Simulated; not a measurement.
# Ge4Pd4, PBE: a self-consistent calculation at fixed positions

Program: an electronic-structure code (development build), plane waves with its own PAW datasets. The cell is strained, with displaced atoms. It was generated, and needn't be a real material.

## Input

Lengths are in Å, energies in eV and positions fractional. Keys for the starting density, mixing and convergence are left out.

```yaml
crystal:
  lattice:
    - [5.67699, 0.001166, -0.006998]
    - [0.000702, 3.385116, -0.006847]
    - [-0.007575, -0.012312, 6.097966]
  atoms:
    - { symbol: Ge, position: [0.175659, 0.23134, 0.576217] }
    - { symbol: Ge, position: [0.29949, 0.796818, 0.062129] }
    - { symbol: Ge, position: [0.678811, 0.254252, 0.912235] }
    - { symbol: Ge, position: [0.81684, 0.786835, 0.433029] }
    - { symbol: Pd, position: [0.017272, 0.245078, 0.189388] }
    - { symbol: Pd, position: [0.505866, 0.728622, 0.697195] }
    - { symbol: Pd, position: [0.487203, 0.20821, 0.325537] }
    - { symbol: Pd, position: [0.991879, 0.787069, 0.808192] }
kpoints:
  mp_grid: { grid: [3, 5, 3], shift: [0.5, 0.0, 0.0] }
magnetization:
  spin_polarized: false
scf:
  occupations: { method: methfessel_paxton, width: 0.0404 }
  lower_state_search: "off"
hamiltonian:
  pseudopotentials: { kind: paw }
  xc: pbe
basis:
  ecutwfc: 420
```

## Result

- Free energy: -45073.1145 eV per cell, -5634.1393 eV per atom (its zero depends on the PAW datasets)
- Energy extrapolated to zero smearing: -45073.1146 eV per cell
- Valence electrons: 128
- k-points at the start of the run: 23
- Spin: not polarised

Electrons near each atom are the smooth valence density's integral over a sphere (radii in Å: Ge 1.40, Pd 1.40). The spheres may overlap, only waves up to 11 Å⁻¹ are summed, and the values aren't ionic charges.

| Atom | Electrons |
|---|---|
| Ge 1 | 13.45 |
| Ge 2 | 13.47 |
| Ge 3 | 13.38 |
| Ge 4 | 13.37 |
| Pd 5 | 17.72 |
| Pd 6 | 17.79 |
| Pd 7 | 17.63 |
| Pd 8 | 17.82 |

Long-wave Fourier components of the smooth valence density, as its integral over the cell times exp(-iG·r), in electrons:

| h k l | d, Å | Re | Im |
|---|---|---|---|
| 0 0 1 | 6.098 | -1.16 | 3.41 |
| 1 0 0 | 5.677 | 1.42 | -1.97 |
| 1 0 -1 | 4.160 | 9.57 | -0.22 |
| 1 0 1 | 4.150 | 1.18 | -3.14 |
| 0 1 0 | 3.385 | 11.2 | -0.65 |
| 0 0 2 | 3.049 | -10.1 | 3.22 |
| 0 1 -1 | 2.965 | 24.7 | 4.93 |
| 0 1 1 | 2.955 | -25.5 | -2.21 |
| 1 1 0 | 2.908 | -0.54 | -1.78 |
| 1 -1 0 | 2.907 | 4.98 | -2.32 |
| 2 0 0 | 2.838 | 18.8 | -2.75 |
| 1 0 -2 | 2.689 | 26.3 | 3.47 |
| 1 0 2 | 2.683 | -26.1 | -5.38 |
| 1 1 -1 | 2.630 | 28.4 | -11.0 |

This state isn't known to be the ground state.
